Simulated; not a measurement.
# F4Cl4Sn4, a composed functional: a self-consistent calculation at fixed positions

Program: an electronic-structure code (development build), plane waves with its own PAW datasets. The cell is strained, with displaced atoms. It was generated, and needn't be a real material.

## Input

Lengths are in Å, energies in eV and positions fractional. Keys for the starting density, mixing and convergence are left out.

```yaml
crystal:
  lattice:
    - [6.095942, -0.032097, -0.081144]
    - [-0.02287, 4.41198, 0.10171]
    - [-0.13426, 0.236181, 10.67024]
  atoms:
    - { symbol: F, position: [0.427572, 0.273306, 0.520298] }
    - { symbol: F, position: [0.112942, 0.787299, 0.026738] }
    - { symbol: F, position: [0.887265, 0.25187, 0.989539] }
    - { symbol: F, position: [0.60672, 0.728615, 0.484996] }
    - { symbol: Cl, position: [0.39596, 0.24114, 0.849855] }
    - { symbol: Cl, position: [0.084435, 0.747835, 0.353015] }
    - { symbol: Cl, position: [0.869495, 0.248784, 0.639651] }
    - { symbol: Cl, position: [0.594377, 0.761176, 0.142749] }
    - { symbol: Sn, position: [0.197365, 0.25246, 0.092979] }
    - { symbol: Sn, position: [0.308739, 0.780021, 0.563531] }
    - { symbol: Sn, position: [0.700215, 0.224169, 0.406834] }
    - { symbol: Sn, position: [0.779006, 0.780774, 0.925985] }
kpoints:
  mp_grid: { grid: [3, 4, 2], shift: [0.0, 0.5, 0.5] }
magnetization:
  spin_polarized: false
scf:
  occupations: { method: fermi_dirac }
  lower_state_search: "off"
hamiltonian:
  pseudopotentials: { kind: paw }
  xc: { exchange: r2scan, correlation: pbesol }
basis:
  ecutwfc: 500
```

## Result

- Free energy: -31791.1935 eV per cell, -2649.2661 eV per atom (its zero depends on the PAW datasets)
- Energy extrapolated to zero smearing: -31791.1935 eV per cell
- Valence electrons: 112
- k-points at the start of the run: 12
- Spin: not polarised

Electrons near each atom are the smooth valence density's integral over a sphere (radii in Å: F 0.96, Cl 1.28, Sn 1.40). The spheres may overlap, only waves up to 11 Å⁻¹ are summed, and the values aren't ionic charges.

| Atom | Electrons |
|---|---|
| F 1 | 6.78 |
| F 2 | 6.75 |
| F 3 | 6.76 |
| F 4 | 6.78 |
| Cl 5 | 6.17 |
| Cl 6 | 6.22 |
| Cl 7 | 6.20 |
| Cl 8 | 6.23 |
| Sn 9 | 11.89 |
| Sn 10 | 12.03 |
| Sn 11 | 11.95 |
| Sn 12 | 11.89 |

Long-wave Fourier components of the smooth valence density, as its integral over the cell times exp(-iG·r), in electrons:

| h k l | d, Å | Re | Im |
|---|---|---|---|
| 0 0 1 | 10.659 | -0.57 | -3.87 |
| 1 0 0 | 6.094 | -3.44 | 2.92 |
| 1 0 -1 | 5.350 | 22.2 | 2.00 |
| 0 0 2 | 5.330 | 42.7 | -1.09 |
| 1 0 1 | 5.233 | 19.6 | -2.80 |
| 0 1 0 | 4.409 | 5.63 | -0.41 |
| 0 1 1 | 4.140 | 1.05 | 0.26 |
| 1 0 -2 | 4.064 | 21.6 | 2.24 |
| 0 1 -1 | 4.011 | 2.98 | -0.83 |
| 1 0 2 | 3.962 | -25.4 | -0.16 |
| 1 -1 0 | 3.588 | -0.13 | 1.26 |
| 1 1 0 | 3.556 | 2.41 | 0.12 |
| 0 0 3 | 3.553 | -2.08 | -1.43 |
| 0 1 2 | 3.475 | 1.38 | 5.27 |

This state isn't known to be the ground state.
